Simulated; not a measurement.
# Pd7Te4Sm3, r2SCAN: a self-consistent calculation at fixed positions

Program: an electronic-structure code (development build), plane waves with its own PAW datasets. The cell is a known structure type with other elements put in, at an estimated volume. It was generated, and needn't be a real material.

## Input

Lengths are in Å, energies in eV and positions fractional. Keys for the starting density, mixing and convergence are left out.

```yaml
crystal:
  lattice:
    - [0.0, 4.288263, 0.0]
    - [8.230634, -2.144132, 0.0]
    - [-1.744844, 2.144132, -8.07824]
  atoms:
    - { symbol: Pd, position: [0.01438, 0.70719, 0.67843] }
    - { symbol: Pd, position: [0.98562, 0.29281, 0.32157] }
    - { symbol: Te, position: [0.17082, 0.31664, 0.975] }
    - { symbol: Te, position: [0.82918, 0.68336, 0.025] }
    - { symbol: Pd, position: [0.37646, 0.59916, 0.84624] }
    - { symbol: Pd, position: [0.62354, 0.40084, 0.15376] }
    - { symbol: Sm, position: [0.17458, 0.66246, 0.3133] }
    - { symbol: Sm, position: [0.82542, 0.33754, 0.6867] }
    - { symbol: Pd, position: [0.5, 0.5, 0.5] }
    - { symbol: Sm, position: [0.5, 0.0, 0.0] }
    - { symbol: Te, position: [0.36204, 0.13328, 0.4092] }
    - { symbol: Te, position: [0.63796, 0.86672, 0.5908] }
    - { symbol: Pd, position: [0.16957, 0.06637, 0.72723] }
    - { symbol: Pd, position: [0.83043, 0.93363, 0.27277] }
kpoints:
  mp_grid: { grid: [5, 3, 3], shift: [0.0, 0.0, 0.0] }
magnetization:
  spin_polarized: false
scf:
  occupations: { method: fermi_dirac }
  lower_state_search: standard
hamiltonian:
  pseudopotentials: { kind: paw }
  xc: r2scan
basis:
  ecutwfc: 500
```

## Result

- Free energy: -101651.4708 eV per cell, -7260.8193 eV per atom (its zero depends on the PAW datasets)
- Energy extrapolated to zero smearing: -101651.1883 eV per cell
- Valence electrons: 238
- k-points at the start of the run: 23
- Spin: not polarised

Electrons near each atom are the smooth valence density's integral over a sphere (radii in Å: Pd 1.40, Te 1.40, Sm 1.40). The spheres may overlap, only waves up to 11 Å⁻¹ are summed, and the values aren't ionic charges.

| Atom | Electrons |
|---|---|
| Pd 1 | 17.43 |
| Pd 2 | 17.43 |
| Te 3 | 14.36 |
| Te 4 | 14.36 |
| Pd 5 | 17.52 |
| Pd 6 | 17.52 |
| Sm 7 | 13.73 |
| Sm 8 | 13.73 |
| Pd 9 | 17.34 |
| Sm 10 | 13.65 |
| Te 11 | 14.24 |
| Te 12 | 14.24 |
| Pd 13 | 17.47 |
| Pd 14 | 17.47 |

Long-wave Fourier components of the smooth valence density, as its integral over the cell times exp(-iG·r), in electrons:

| h k l | d, Å | Re | Im |
|---|---|---|---|
| 0 0 1 | 8.078 | -9.67 | 0.00 |
| 0 1 0 | 8.045 | -15.4 | 0.00 |
| 0 1 -1 | 6.418 | 9.64 | 0.00 |
| 0 1 1 | 5.180 | -23.0 | 0.00 |
| 1 0 0 | 4.067 | 2.65 | 0.00 |
| 1 -1 1 | 4.067 | 2.65 | 0.00 |
| 0 0 2 | 4.039 | -13.1 | 0.00 |
| 0 2 0 | 4.023 | 0.92 | 0.00 |
| 1 0 1 | 3.962 | 15.8 | 0.00 |
| 1 -1 0 | 3.962 | 15.8 | 0.00 |
| 0 1 -2 | 3.961 | -21.0 | 0.00 |
| 0 2 -1 | 3.949 | -22.0 | 0.00 |
| 1 0 -1 | 3.374 | -19.9 | 0.00 |
| 1 -1 2 | 3.374 | -19.9 | 0.00 |

This state isn't known to be the ground state.
